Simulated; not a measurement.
# P4In4Br4, r2SCAN: a self-consistent calculation at fixed positions

Program: an electronic-structure code (development build), plane waves with its own PAW datasets. The cell is a known structure type with other elements put in, at an estimated volume. It was generated, and needn't be a real material.

## Input

Lengths are in Å, energies in eV and positions fractional. Keys for the starting density, mixing and convergence are left out.

```yaml
crystal:
  lattice:
    - [6.88332, 0.0, 0.0]
    - [0.0, 7.095906, 0.0]
    - [3.262253, 0.0, 6.923514]
  atoms:
    - { symbol: P, position: [0.7758, 0.1308, 0.4414] }
    - { symbol: P, position: [0.7242, 0.6308, 0.0586] }
    - { symbol: P, position: [0.2242, 0.8692, 0.5586] }
    - { symbol: P, position: [0.2758, 0.3692, 0.9414] }
    - { symbol: In, position: [0.8575, 0.3006, 0.1181] }
    - { symbol: In, position: [0.6425, 0.8006, 0.3819] }
    - { symbol: In, position: [0.1425, 0.6994, 0.8819] }
    - { symbol: In, position: [0.3575, 0.1994, 0.6181] }
    - { symbol: Br, position: [0.767, 0.1026, 0.9163] }
    - { symbol: Br, position: [0.733, 0.6026, 0.5837] }
    - { symbol: Br, position: [0.233, 0.8974, 0.0837] }
    - { symbol: Br, position: [0.267, 0.3974, 0.4163] }
kpoints:
  mp_grid: { grid: [3, 3, 3], shift: [0.5, 0.5, 0.0] }
magnetization:
  spin_polarized: false
scf:
  occupations: { method: cold, width: 0.1544 }
  lower_state_search: "off"
hamiltonian:
  pseudopotentials: { kind: paw }
  xc: r2scan
basis:
  ecutwfc: 500
```

## Result

- Free energy: -36655.3447 eV per cell, -3054.6121 eV per atom (its zero depends on the PAW datasets)
- Energy extrapolated to zero smearing: -36655.3515 eV per cell
- Valence electrons: 100
- k-points at the start of the run: 10
- Spin: not polarised

Electrons near each atom are the smooth valence density's integral over a sphere (radii in Å: P 1.39, In 1.40, Br 1.40). The spheres may overlap, only waves up to 11 Å⁻¹ are summed, and the values aren't ionic charges.

| Atom | Electrons |
|---|---|
| P 1 | 4.21 |
| P 2 | 4.21 |
| P 3 | 4.21 |
| P 4 | 4.21 |
| In 5 | 11.57 |
| In 6 | 11.57 |
| In 7 | 11.57 |
| In 8 | 11.57 |
| Br 9 | 6.15 |
| Br 10 | 6.15 |
| Br 11 | 6.15 |
| Br 12 | 6.15 |

Long-wave Fourier components of the smooth valence density, as its integral over the cell times exp(-iG·r), in electrons:

| h k l | d, Å | Re | Im |
|---|---|---|---|
| 1 0 1 | 6.099 | 37.5 | 0.00 |
| 0 1 1 | 4.955 | -4.09 | 0.00 |
| 0 1 -1 | 4.955 | -4.09 | 0.00 |
| 1 1 0 | 4.680 | -4.69 | 0.00 |
| 1 -1 0 | 4.680 | -4.69 | 0.00 |
| 1 1 1 | 4.625 | 7.15 | 0.00 |
| 1 -1 1 | 4.625 | -7.15 | 0.00 |
| 1 0 -1 | 3.880 | 1.94 | 0.00 |
| 0 2 0 | 3.548 | -24.1 | 0.00 |
| 0 0 2 | 3.462 | 16.8 | 0.00 |
| 1 1 -1 | 3.404 | 32.7 | 0.00 |
| 1 -1 -1 | 3.404 | -32.7 | 0.00 |
| 1 1 2 | 3.342 | -20.7 | 0.00 |
| 1 -1 2 | 3.342 | -20.7 | 0.00 |

This state isn't known to be the ground state.
